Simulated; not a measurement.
# H2Na5CuS, PBE: a self-consistent calculation at fixed positions

Program: an electronic-structure code (development build), plane waves with its own PAW datasets. The cell is a known structure type with other elements put in, then strained and with its atoms displaced. It was generated, and needn't be a real material.

## Input

Lengths are in Å, energies in eV and positions fractional. Keys for the starting density, mixing and convergence are left out.

```yaml
crystal:
  lattice:
    - [5.064549, -0.108596, -0.103569]
    - [-0.108596, 4.432954, 0.049978]
    - [-0.186467, 0.089982, 8.156764]
  atoms:
    - { symbol: H, position: [0.995674, 0.015045, 0.217203] }
    - { symbol: H, position: [0.005771, 0.010653, 0.782852] }
    - { symbol: Na, position: [0.488176, 0.98339, 0.28261] }
    - { symbol: Na, position: [0.008146, 0.517608, 0.267812] }
    - { symbol: Na, position: [0.492913, 0.008589, 0.744471] }
    - { symbol: Na, position: [0.994168, 0.499307, 0.739013] }
    - { symbol: Cu, position: [0.007416, 0.998421, 0.995888] }
    - { symbol: Na, position: [0.986632, 0.992985, 0.498929] }
    - { symbol: S, position: [0.500639, 0.506005, 0.497369] }
kpoints:
  mp_grid: { grid: [4, 4, 3], shift: [0.5, 0.0, 0.5] }
magnetization:
  spin_polarized: false
scf:
  occupations: { method: fermi_dirac, width: 0.0287 }
  lower_state_search: "off"
hamiltonian:
  pseudopotentials: { kind: paw }
  xc: pbe
basis:
  ecutwfc: 420
```

## Result

- Free energy: -14992.4148 eV per cell, -1665.8239 eV per atom (its zero depends on the PAW datasets)
- Energy extrapolated to zero smearing: -14992.4093 eV per cell
- Valence electrons: 72
- k-points at the start of the run: 24
- Spin: not polarised

Electrons near each atom are the smooth valence density's integral over a sphere (radii in Å: H 0.66, Na 1.40, Cu 1.40, S 1.32). The spheres may overlap, only waves up to 11 Å⁻¹ are summed, and the values aren't ionic charges.

| Atom | Electrons |
|---|---|
| H 1 | 0.63 |
| H 2 | 0.65 |
| Na 3 | 8.28 |
| Na 4 | 8.30 |
| Na 5 | 8.25 |
| Na 6 | 8.30 |
| Cu 7 | 18.27 |
| Na 8 | 8.32 |
| S 9 | 5.22 |

Long-wave Fourier components of the smooth valence density, as its integral over the cell times exp(-iG·r), in electrons:

| h k l | d, Å | Re | Im |
|---|---|---|---|
| 0 0 1 | 8.150 | 1.33 | 0.52 |
| 1 0 0 | 5.057 | 22.0 | -1.19 |
| 0 1 0 | 4.429 | 21.6 | 1.71 |
| 1 0 -1 | 4.381 | 14.9 | -1.61 |
| 1 0 1 | 4.217 | 13.1 | -0.96 |
| 0 0 2 | 4.075 | -2.42 | 4.14 |
| 0 1 1 | 3.926 | 14.5 | -0.01 |
| 0 1 -1 | 3.858 | 10.5 | -1.07 |
| 1 -1 0 | 3.409 | -0.69 | -1.46 |
| 1 1 0 | 3.260 | -0.74 | -0.28 |
| 1 0 -2 | 3.241 | 16.5 | 1.64 |
| 1 -1 -1 | 3.196 | 7.50 | -1.32 |
| 1 0 2 | 3.109 | 17.1 | -0.13 |
| 1 -1 1 | 3.096 | 9.03 | -1.00 |

This state isn't known to be the ground state.
